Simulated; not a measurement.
# LaFeGe3, PBE: a self-consistent calculation at fixed positions

Program: an electronic-structure code (development build), plane waves with its own PAW datasets. The cell is strained, with displaced atoms. It was generated, and needn't be a real material.

## Input

Lengths are in Å, energies in eV and positions fractional. Keys for the starting density, mixing and convergence are left out.

```yaml
crystal:
  lattice:
    - [0.024457, 4.342165, 0.044939]
    - [4.288117, 0.024457, -0.010261]
    - [2.168007, 2.131988, -4.951413]
  atoms:
    - { symbol: La, position: [0.015076, 0.989115, 0.986649] }
    - { symbol: Fe, position: [0.655224, 0.656354, 0.673897] }
    - { symbol: Ge, position: [0.442468, 0.475978, 0.126867] }
    - { symbol: Ge, position: [0.754012, 0.22768, 0.504497] }
    - { symbol: Ge, position: [0.240475, 0.760508, 0.47978] }
kpoints:
  mp_grid: { grid: [5, 5, 4], shift: [0.0, 0.5, 0.5] }
magnetization:
  spin_polarized: false
scf:
  occupations: { method: methfessel_paxton, width: 0.2424 }
  lower_state_search: "off"
hamiltonian:
  pseudopotentials: { kind: paw }
  xc: pbe
basis:
  ecutwfc: 420
```

## Result

- Free energy: -23617.8743 eV per cell, -4723.5749 eV per atom (its zero depends on the PAW datasets)
- Energy extrapolated to zero smearing: -23617.8765 eV per cell
- Valence electrons: 69
- k-points at the start of the run: 50
- Spin: not polarised

Electrons near each atom are the smooth valence density's integral over a sphere (radii in Å: La 1.40, Fe 1.40, Ge 1.40). The spheres may overlap, only waves up to 11 Å⁻¹ are summed, and the values aren't ionic charges.

| Atom | Electrons |
|---|---|
| La 1 | 8.29 |
| Fe 2 | 16.21 |
| Ge 3 | 13.11 |
| Ge 4 | 13.11 |
| Ge 5 | 13.08 |

Long-wave Fourier components of the smooth valence density, as its integral over the cell times exp(-iG·r), in electrons:

| h k l | d, Å | Re | Im |
|---|---|---|---|
| 0 0 1 | 4.968 | -14.6 | 3.38 |
| 1 0 0 | 4.009 | -10.9 | 6.48 |
| 1 0 1 | 3.948 | -13.1 | -7.17 |
| 0 1 1 | 3.944 | -9.94 | -4.01 |
| 0 1 0 | 3.930 | -10.1 | 9.79 |
| 1 1 1 | 3.068 | 5.65 | -3.51 |
| 1 -1 0 | 3.033 | 5.81 | 1.84 |
| 1 0 -1 | 2.660 | 10.7 | -7.57 |
| 0 1 2 | 2.627 | 11.5 | 9.16 |
| 1 1 0 | 2.624 | 24.6 | -4.50 |
| 0 1 -1 | 2.615 | 5.09 | -6.09 |
| 1 -1 -1 | 2.610 | 20.6 | -3.81 |
| 1 0 2 | 2.607 | 14.0 | 8.80 |
| 1 1 2 | 2.598 | 18.9 | 4.11 |

This state isn't known to be the ground state.
